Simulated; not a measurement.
# Cs2InAgCl6, LDA with spin-orbit coupling: a self-consistent calculation at fixed positions

Program: an electronic-structure code (development build), plane waves with its own PAW datasets. The cell is strained, with displaced atoms. It was generated, and needn't be a real material.

## Input

Lengths are in Å, energies in eV and positions fractional. Keys for the starting density, mixing and convergence are left out.

```yaml
crystal:
  lattice:
    - [0.235015, 5.303526, 5.273423]
    - [5.245135, 0.245829, 5.262609]
    - [5.316898, 5.364475, 0.174066]
  atoms:
    - { symbol: Cs, position: [0.26584, 0.229274, 0.27872] }
    - { symbol: Cs, position: [0.799578, 0.749904, 0.702193] }
    - { symbol: In, position: [0.021085, 0.033563, 0.96562] }
    - { symbol: Ag, position: [0.479183, 0.531459, 0.517203] }
    - { symbol: Cl, position: [0.714349, 0.248282, 0.23013] }
    - { symbol: Cl, position: [0.222317, 0.740141, 0.247484] }
    - { symbol: Cl, position: [0.192328, 0.849658, 0.750483] }
    - { symbol: Cl, position: [0.734748, 0.234119, 0.820568] }
    - { symbol: Cl, position: [0.231833, 0.178035, 0.776591] }
    - { symbol: Cl, position: [0.714697, 0.738398, 0.243198] }
kpoints:
  mp_grid: { grid: [3, 3, 3], shift: [0.0, 0.5, 0.5] }
magnetization:
  noncollinear: true
  spin_orbit: true
scf:
  occupations: { method: gaussian, width: 0.0376 }
hamiltonian:
  pseudopotentials: { kind: paw_fr }
  xc: lda
basis:
  ecutwfc: 420
```

## Result

- Free energy: -30209.5270 eV per cell, -3020.9527 eV per atom (its zero depends on the PAW datasets)
- Energy extrapolated to zero smearing: -30209.5270 eV per cell
- Valence electrons: 92
- k-points at the start of the run: 14
- Spin: spinor wavefunctions, with every site's spin moment under 0.01 μB

Electrons near each atom are the smooth valence density's integral over a sphere (radii in Å: Cs 1.40, In 1.40, Ag 1.40, Cl 1.28). The spheres may overlap, only waves up to 11 Å⁻¹ are summed, and the values aren't ionic charges.

| Atom | Electrons |
|---|---|
| Cs 1 | 6.68 |
| Cs 2 | 6.67 |
| In 3 | 12.67 |
| Ag 4 | 17.94 |
| Cl 5 | 6.20 |
| Cl 6 | 6.20 |
| Cl 7 | 6.45 |
| Cl 8 | 6.28 |
| Cl 9 | 6.82 |
| Cl 10 | 6.23 |

Long-wave Fourier components of the smooth valence density, as its integral over the cell times exp(-iG·r), in electrons:

| h k l | d, Å | Re | Im |
|---|---|---|---|
| 1 1 1 | 6.239 | 2.13 | 1.88 |
| 0 0 1 | 5.967 | -4.61 | 3.16 |
| 1 0 0 | 5.873 | -4.02 | -3.55 |
| 0 1 0 | 5.859 | 0.80 | 0.63 |
| 1 0 1 | 5.202 | 25.6 | 8.91 |
| 1 1 0 | 5.177 | 26.1 | -5.38 |
| 0 1 1 | 5.155 | 25.9 | -2.99 |
| 1 1 2 | 3.773 | 23.2 | 0.12 |
| 2 1 1 | 3.734 | 22.9 | -8.29 |
| 1 2 1 | 3.709 | 24.7 | -10.9 |
| 0 1 -1 | 3.608 | 21.5 | -13.0 |
| 1 0 -1 | 3.599 | 20.2 | -2.74 |
| 1 -1 0 | 3.559 | 22.6 | -2.73 |
| 2 1 2 | 3.225 | -9.11 | 2.71 |

This state isn't known to be the ground state.
